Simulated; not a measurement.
# Ni4I8, r2SCAN: a self-consistent calculation at fixed positions

Program: an electronic-structure code (development build), plane waves with its own PAW datasets. The cell is strained, with displaced atoms. It was generated, and needn't be a real material.

## Input

Lengths are in Å, energies in eV and positions fractional. Keys for the starting density, mixing and convergence are left out.

```yaml
crystal:
  lattice:
    - [4.082238, 6.669396, 0.1403]
    - [-4.006828, 6.625857, 0.145914]
    - [0.020416, 4.570684, 6.964336]
  atoms:
    - { symbol: Ni, position: [0.996463, 0.995053, 0.003137] }
    - { symbol: Ni, position: [0.995102, 0.489481, 0.998039] }
    - { symbol: Ni, position: [0.516356, 0.972567, 0.010156] }
    - { symbol: Ni, position: [0.512124, 0.490656, 0.012215] }
    - { symbol: I, position: [0.262926, 0.233856, 0.736589] }
    - { symbol: I, position: [0.238265, 0.739742, 0.75831] }
    - { symbol: I, position: [0.747846, 0.230571, 0.780366] }
    - { symbol: I, position: [0.715751, 0.728238, 0.772783] }
    - { symbol: I, position: [0.258147, 0.251495, 0.251019] }
    - { symbol: I, position: [0.253403, 0.760589, 0.22625] }
    - { symbol: I, position: [0.79922, 0.250384, 0.229316] }
    - { symbol: I, position: [0.763064, 0.733687, 0.262235] }
kpoints:
  mp_grid: { grid: [3, 3, 3], shift: [0.5, 0.0, 0.0] }
magnetization:
  spin_polarized: false
scf:
  occupations: { method: fermi_dirac }
  lower_state_search: "off"
hamiltonian:
  pseudopotentials: { kind: paw }
  xc: r2scan
basis:
  ecutwfc: 500
```

## Result

- Free energy: -83605.2241 eV per cell, -6967.1020 eV per atom (its zero depends on the PAW datasets)
- Energy extrapolated to zero smearing: -83604.8967 eV per cell
- Valence electrons: 208
- k-points at the start of the run: 14
- Spin: not polarised

Electrons near each atom are the smooth valence density's integral over a sphere (radii in Å: Ni 1.38, I 1.40). The spheres may overlap, only waves up to 11 Å⁻¹ are summed, and the values aren't ionic charges.

| Atom | Electrons |
|---|---|
| Ni 1 | 17.21 |
| Ni 2 | 17.29 |
| Ni 3 | 17.18 |
| Ni 4 | 17.32 |
| I 5 | 15.03 |
| I 6 | 15.05 |
| I 7 | 15.06 |
| I 8 | 15.10 |
| I 9 | 15.04 |
| I 10 | 15.07 |
| I 11 | 15.12 |
| I 12 | 15.04 |

Long-wave Fourier components of the smooth valence density, as its integral over the cell times exp(-iG·r), in electrons:

| h k l | d, Å | Re | Im |
|---|---|---|---|
| 0 0 1 | 6.864 | 74.9 | -2.63 |
| 1 0 0 | 6.539 | 1.30 | 2.79 |
| 0 1 0 | 6.477 | -0.58 | 1.19 |
| 1 1 1 | 6.401 | 4.24 | -2.34 |
| 1 0 1 | 5.812 | 0.47 | 2.02 |
| 0 1 1 | 5.780 | -0.27 | 2.53 |
| 1 1 0 | 5.479 | -0.09 | -8.47 |
| 1 1 2 | 4.154 | 0.28 | -2.14 |
| 1 0 -1 | 4.096 | 0.10 | 11.7 |
| 0 1 -1 | 4.076 | 0.14 | 1.07 |
| 1 -1 0 | 4.044 | 0.65 | 2.83 |
| 2 1 1 | 3.903 | -2.36 | 1.03 |
| 1 2 1 | 3.866 | -0.26 | 2.77 |
| 1 0 2 | 3.574 | -10.5 | 7.79 |

This state isn't known to be the ground state.
